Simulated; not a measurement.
# O8La4AuLi, a composed functional: a self-consistent calculation at fixed positions

Program: an electronic-structure code (development build), plane waves with its own PAW datasets. The cell matches entry 1510248 of the Crystallography Open Database, at 0.974 times its volume per atom.

## Input

Lengths are in Å, energies in eV and positions fractional. Keys for the starting density, mixing and convergence are left out.

```yaml
crystal:
  lattice:
    - [-5.717668, 0.0, 0.0]
    - [0.0, -5.711622, 0.0]
    - [0.0, 2.855811, 6.178569]
  atoms:
    - { symbol: O, position: [0.747, 0.7532, 0.0] }
    - { symbol: O, position: [0.253, 0.2468, 0.0] }
    - { symbol: O, position: [0.747, 0.2468, 0.0] }
    - { symbol: O, position: [0.253, 0.7532, 0.0] }
    - { symbol: La, position: [0.0, 0.14907, 0.29814] }
    - { symbol: La, position: [0.0, 0.85093, 0.70186] }
    - { symbol: La, position: [0.5, 0.35036, 0.70072] }
    - { symbol: La, position: [0.5, 0.64964, 0.29928] }
    - { symbol: Au, position: [0.5, 0.0, 0.0] }
    - { symbol: O, position: [0.7508, 0.0, 0.5] }
    - { symbol: O, position: [0.2492, 0.5, 0.5] }
    - { symbol: O, position: [0.2492, 0.0, 0.5] }
    - { symbol: O, position: [0.7508, 0.5, 0.5] }
    - { symbol: Li, position: [0.0, 0.5, 0.0] }
kpoints:
  mp_grid: { grid: [3, 4, 3], shift: [0.5, 0.0, 0.0] }
magnetization:
  spin_polarized: false
scf:
  occupations: { method: methfessel_paxton, width: 0.0135 }
  lower_state_search: "off"
hamiltonian:
  pseudopotentials: { kind: paw }
  xc: { exchange: { rpw86: 0.23, pbe: 0.77 }, correlation: pbesol }
basis:
  ecutwfc: 420
```

## Result

- Free energy: -43064.2685 eV per cell, -3076.0192 eV per atom (its zero depends on the PAW datasets)
- Energy extrapolated to zero smearing: -43064.2685 eV per cell
- Valence electrons: 114
- k-points at the start of the run: 14
- Spin: not polarised

Electrons near each atom are the smooth valence density's integral over a sphere (radii in Å: O 0.95, La 1.40, Au 1.40, Li 1.40). The spheres may overlap, only waves up to 11 Å⁻¹ are summed, and the values aren't ionic charges.

| Atom | Electrons |
|---|---|
| O 1 | 5.67 |
| O 2 | 5.67 |
| O 3 | 5.67 |
| O 4 | 5.67 |
| La 5 | 8.32 |
| La 6 | 8.32 |
| La 7 | 8.31 |
| La 8 | 8.31 |
| Au 9 | 18.34 |
| O 10 | 5.73 |
| O 11 | 5.73 |
| O 12 | 5.73 |
| O 13 | 5.73 |
| Li 14 | 3.17 |

Long-wave Fourier components of the smooth valence density, as its integral over the cell times exp(-iG·r), in electrons:

| h k l | d, Å | Re | Im |
|---|---|---|---|
| 0 0 1 | 6.179 | 8.87 | 0.00 |
| 1 0 0 | 5.718 | -14.2 | 0.00 |
| 0 1 0 | 5.185 | 13.9 | 0.00 |
| 0 1 -1 | 5.185 | 13.9 | 0.00 |
| 1 0 1 | 4.197 | -12.7 | 0.00 |
| 1 0 -1 | 4.197 | -12.7 | 0.00 |
| 1 1 0 | 3.841 | -2.18 | 0.00 |
| 1 1 -1 | 3.841 | -2.18 | 0.00 |
| 1 -1 0 | 3.841 | -2.18 | 0.00 |
| 1 -1 1 | 3.841 | -2.18 | 0.00 |
| 0 1 1 | 3.341 | 10.9 | 0.00 |
| 0 1 -2 | 3.341 | 10.9 | 0.00 |
| 0 0 2 | 3.089 | 36.9 | 0.00 |
| 1 1 1 | 2.885 | -27.4 | 0.00 |

This state isn't known to be the ground state.
